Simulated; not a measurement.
# Zn4Tm2Ru4Ho2Si4, PBE: a self-consistent calculation at fixed positions

Program: an electronic-structure code (development build), plane waves with its own PAW datasets. The cell is a stack of two films. It was generated, and needn't be a real material.

## Input

Lengths are in Å, energies in eV and positions fractional. Keys for the starting density, mixing and convergence are left out.

```yaml
crystal:
  lattice:
    - [5.636735, 0.005054, -0.000577]
    - [1.649015, -3.953135, 0.000114]
    - [-0.001376, -0.000956, 13.331507]
  atoms:
    - { symbol: Zn, position: [0.957997, 0.915338, 0.08114] }
    - { symbol: Zn, position: [0.350141, 0.68775, 0.24697] }
    - { symbol: Zn, position: [0.166522, 0.323136, 0.323543] }
    - { symbol: Zn, position: [0.723218, 0.523505, 0.141034] }
    - { symbol: Tm, position: [0.691387, 0.030861, 0.32002] }
    - { symbol: Tm, position: [0.378831, 0.166584, 0.090887] }
    - { symbol: Ru, position: [0.289316, 0.811079, 0.45136] }
    - { symbol: Ru, position: [0.600648, 0.676294, 0.710656] }
    - { symbol: Ru, position: [0.477935, 0.18012, 0.586085] }
    - { symbol: Ru, position: [0.837435, 0.075437, 0.872723] }
    - { symbol: Ho, position: [0.985883, 0.537068, 0.515349] }
    - { symbol: Ho, position: [0.204335, 0.391824, 0.81906] }
    - { symbol: Si, position: [0.298307, 0.812148, 0.626052] }
    - { symbol: Si, position: [0.573393, 0.67187, 0.903581] }
    - { symbol: Si, position: [0.849783, 0.067889, 0.680259] }
    - { symbol: Si, position: [0.20184, 0.822205, 0.965201] }
kpoints:
  mp_grid: { grid: [4, 5, 2], shift: [0.5, 0.5, 0.0] }
magnetization:
  spin_polarized: false
scf:
  occupations: { method: fermi_dirac }
  lower_state_search: "off"
hamiltonian:
  pseudopotentials: { kind: paw }
  xc: pbe
basis:
  ecutwfc: 420
```

## Result

- Free energy: -87791.9127 eV per cell, -5486.9945 eV per atom (its zero depends on the PAW datasets)
- Energy extrapolated to zero smearing: -87790.8145 eV per cell
- Valence electrons: 216
- k-points at the start of the run: 20
- Spin: not polarised

Electrons near each atom are the smooth valence density's integral over a sphere (radii in Å: Zn 1.40, Tm 1.40, Ru 1.40, Ho 1.40, Si 1.40). The spheres may overlap, only waves up to 11 Å⁻¹ are summed, and the values aren't ionic charges.

| Atom | Electrons |
|---|---|
| Zn 1 | 11.67 |
| Zn 2 | 11.47 |
| Zn 3 | 11.41 |
| Zn 4 | 11.36 |
| Tm 5 | 20.86 |
| Tm 6 | 20.98 |
| Ru 7 | 15.20 |
| Ru 8 | 15.62 |
| Ru 9 | 15.40 |
| Ru 10 | 15.24 |
| Ho 11 | 19.15 |
| Ho 12 | 18.99 |
| Si 13 | 5.00 |
| Si 14 | 3.62 |
| Si 15 | 3.68 |
| Si 16 | 4.35 |

Long-wave Fourier components of the smooth valence density, as its integral over the cell times exp(-iG·r), in electrons:

| h k l | d, Å | Re | Im |
|---|---|---|---|
| 0 0 1 | 13.332 | -8.38 | -10.3 |
| 0 0 2 | 6.666 | -4.98 | -2.12 |
| 1 0 0 | 5.204 | -12.6 | -12.5 |
| 1 0 -1 | 4.848 | 3.30 | -2.48 |
| 1 0 1 | 4.848 | -0.16 | 10.7 |
| 0 0 3 | 4.444 | -18.5 | -10.0 |
| 1 0 -2 | 4.103 | 16.0 | -35.2 |
| 1 0 2 | 4.102 | 22.4 | 11.4 |
| 1 1 0 | 3.967 | -26.0 | 23.4 |
| 0 1 0 | 3.955 | 7.02 | -8.80 |
| 1 1 -1 | 3.803 | 7.04 | 5.46 |
| 1 1 1 | 3.803 | 15.6 | -0.92 |
| 0 1 1 | 3.792 | 14.3 | -32.6 |
| 0 1 -1 | 3.791 | 9.83 | 1.56 |

This state isn't known to be the ground state.
